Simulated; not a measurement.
# In2W2, a composed functional: a self-consistent calculation at fixed positions

Program: an electronic-structure code (development build), plane waves with its own PAW datasets. The cell is a known structure type with other elements put in, at an estimated volume. It was generated, and needn't be a real material.

## Input

Lengths are in Å, energies in eV and positions fractional. Keys for the starting density, mixing and convergence are left out.

```yaml
crystal:
  lattice:
    - [3.74211428, 0.0, 0.0]
    - [-1.87105714, 3.24076798, 0.0]
    - [0.0, 0.0, 6.02996161]
  atoms:
    - { symbol: In, position: [0.3333, 0.6667, 0.0] }
    - { symbol: In, position: [0.6666, 0.3333, 0.5] }
    - { symbol: W, position: [0.3333, 0.6667, 0.375] }
    - { symbol: W, position: [0.6666, 0.3333, 0.875] }
kpoints:
  mp_grid: { grid: [6, 6, 3], shift: [0.0, 0.0, 0.5] }
magnetization:
  spin_polarized: false
scf:
  occupations: { method: fermi_dirac }
  lower_state_search: "off"
hamiltonian:
  pseudopotentials: { kind: paw }
  xc: { exchange: slater, correlation: none }
basis:
  ecutwfc: 420
```

## Result

- Free energy: -30483.6687 eV per cell, -7620.9172 eV per atom (its zero depends on the PAW datasets)
- Energy extrapolated to zero smearing: -30483.6090 eV per cell
- Valence electrons: 54
- k-points at the start of the run: 26
- Spin: not polarised

Electrons near each atom are the smooth valence density's integral over a sphere (radii in Å: In 1.40, W 1.40). The spheres may overlap, only waves up to 11 Å⁻¹ are summed, and the values aren't ionic charges.

| Atom | Electrons |
|---|---|
| In 1 | 12.90 |
| In 2 | 12.90 |
| W 3 | 13.16 |
| W 4 | 13.16 |

Long-wave Fourier components of the smooth valence density, as its integral over the cell times exp(-iG·r), in electrons:

| h k l | d, Å | Re | Im |
|---|---|---|---|
| 0 1 0 | 3.241 | -16.0 | 0.00 |
| 1 0 0 | 3.241 | -16.0 | -0.01 |
| 1 -1 0 | 3.241 | -16.0 | -0.01 |
| 0 0 2 | 3.015 | 15.1 | 14.7 |
| 0 1 1 | 2.855 | 8.48 | 3.94 |
| 0 1 -1 | 2.855 | -8.48 | 3.94 |
| 1 0 1 | 2.855 | -8.47 | -3.94 |
| 1 0 -1 | 2.855 | 8.48 | -3.94 |
| 1 -1 1 | 2.855 | 8.47 | 3.94 |
| 1 -1 -1 | 2.855 | -8.48 | 3.94 |
| 0 1 2 | 2.207 | -5.32 | -4.76 |
| 0 1 -2 | 2.207 | -5.32 | 4.76 |
| 1 0 2 | 2.207 | -5.33 | -4.76 |
| 1 0 -2 | 2.207 | -5.33 | 4.76 |

This state isn't known to be the ground state.
